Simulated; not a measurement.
# C2, PBE: a self-consistent calculation at fixed positions

Program: an electronic-structure code (development build), plane waves with its own PAW datasets. The system is an isolated atom, molecule or cluster in a periodic box.

## Input

Lengths are in Å, energies in eV and positions fractional. Keys for the starting density, mixing and convergence are left out.

```yaml
crystal:
  lattice:
    - [9.187106, 0.0, 0.0]
    - [0.0, 10.681937, 0.0]
    - [0.0, 0.0, 10.756922]
  atoms:
    - { symbol: C, position: [0.494409, 0.129907, 0.280202] }
    - { symbol: C, position: [0.459431, 0.939207, 0.307899] }
kpoints:
  mp_grid: { grid: [1, 1, 1], shift: [0.0, 0.0, 0.0] }
magnetization:
  spin_polarized: false
scf:
  occupations: { method: gaussian, width: 0.2878 }
  lower_state_search: "off"
hamiltonian:
  pseudopotentials: { kind: paw }
  xc: pbe
basis:
  ecutwfc: 420
```

## Result

- Free energy: -488.4717 eV per cell, -244.2359 eV per atom (its zero depends on the PAW datasets)
- Energy extrapolated to zero smearing: -488.2984 eV per cell
- Valence electrons: 8
- k-points at the start of the run: 1
- Spin: not polarised

Electrons near each atom are the smooth valence density's integral over a sphere (radii in Å: C 1.06). The spheres may overlap, only waves up to 11 Å⁻¹ are summed, and the values aren't ionic charges.

| Atom | Electrons |
|---|---|
| C 1 | 2.92 |
| C 2 | 2.92 |

Long-wave Fourier components of the smooth valence density, as its integral over the cell times exp(-iG·r), in electrons:

| h k l | d, Å | Re | Im |
|---|---|---|---|
| 0 0 1 | 10.757 | -2.06 | -7.27 |
| 0 1 0 | 10.682 | 6.05 | -1.33 |
| 1 0 0 | 9.187 | -7.31 | -1.07 |
| 0 1 1 | 7.580 | -2.95 | -5.48 |
| 0 1 -1 | 7.580 | -0.33 | 5.48 |
| 1 0 1 | 6.986 | 0.93 | 7.00 |
| 1 0 -1 | 6.986 | 2.83 | -6.31 |
| 1 1 0 | 6.965 | -5.26 | 0.38 |
| 1 -1 0 | 6.965 | -5.79 | -2.19 |
| 1 1 1 | 5.847 | 1.84 | 5.06 |
| 1 1 -1 | 5.847 | 0.94 | -4.51 |
| 1 -1 1 | 5.847 | -0.47 | 5.55 |
| 1 -1 -1 | 5.847 | 3.66 | -4.94 |
| 0 0 2 | 5.378 | -5.45 | 3.37 |

This state isn't known to be the ground state.
